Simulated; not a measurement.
# I4, a composed functional with spin-orbit coupling: a self-consistent calculation at fixed positions

Program: an electronic-structure code (development build), plane waves with its own PAW datasets. The cell is a known structure type with other elements put in, at an estimated volume. It was generated, and needn't be a real material.

## Input

Lengths are in Å, energies in eV and positions fractional. Keys for the starting density, mixing and convergence are left out.

```yaml
crystal:
  lattice:
    - [3.674773, 2.500023, 0.0]
    - [3.674773, -2.500023, 0.0]
    - [0.0, 0.0, -9.729486]
  atoms:
    - { symbol: I, position: [0.139, 0.861, 0.8886] }
    - { symbol: I, position: [0.361, 0.639, 0.3886] }
    - { symbol: I, position: [0.861, 0.139, 0.1114] }
    - { symbol: I, position: [0.639, 0.361, 0.6114] }
kpoints:
  mp_grid: { grid: [3, 3, 1], shift: [0, 0, 0] }
magnetization:
  noncollinear: true
  spin_orbit: true
scf:
  occupations: { method: fermi_dirac, width: 0.0195 }
hamiltonian:
  pseudopotentials: { kind: paw_fr }
  xc: { exchange: pbe, correlation: pbe, exx: { coeff: 0.173 } }
basis:
  ecutwfc: 420
```

## Result

The hybrid ran on the mesh above. Its free energy and density were then corrected to a 4×4×2 mesh, by adding the change that a PBE run showed between the two meshes.

- Free energy: -30059.4185 eV per cell, -7514.8546 eV per atom (its zero depends on the PAW datasets)
- Valence electrons: 68
- k-points at the start of the run: 4
- Spin: spinor wavefunctions, with every site's spin moment under 0.01 μB

Electrons near each atom are the smooth valence density's integral over a sphere (radii in Å: I 1.40). The spheres may overlap, only waves up to 11 Å⁻¹ are summed, and the values aren't ionic charges.

| Atom | Electrons |
|---|---|
| I 1 | 15.07 |
| I 2 | 15.07 |
| I 3 | 15.07 |
| I 4 | 15.07 |

Long-wave Fourier components of the smooth valence density, as its integral over the cell times exp(-iG·r), in electrons:

| h k l | d, Å | Re | Im |
|---|---|---|---|
| 0 0 2 | 4.865 | 9.29 | 0.00 |
| 0 1 1 | 3.805 | 23.4 | 0.00 |
| 0 1 -1 | 3.805 | 23.4 | 0.00 |
| 1 0 1 | 3.805 | 23.4 | 0.00 |
| 1 0 -1 | 3.805 | 23.4 | 0.00 |
| 1 1 0 | 3.675 | 46.5 | 0.00 |
| 0 1 2 | 3.150 | -31.7 | 0.00 |
| 0 1 -2 | 3.150 | 31.7 | 0.00 |
| 1 0 2 | 3.150 | 31.7 | 0.00 |
| 1 0 -2 | 3.150 | -31.7 | 0.00 |
| 1 1 2 | 2.932 | 6.83 | 0.00 |
| 1 1 -2 | 2.932 | 6.83 | 0.00 |
| 0 1 3 | 2.552 | -11.6 | 0.00 |
| 0 1 -3 | 2.552 | -11.6 | 0.00 |

This state isn't known to be the ground state.
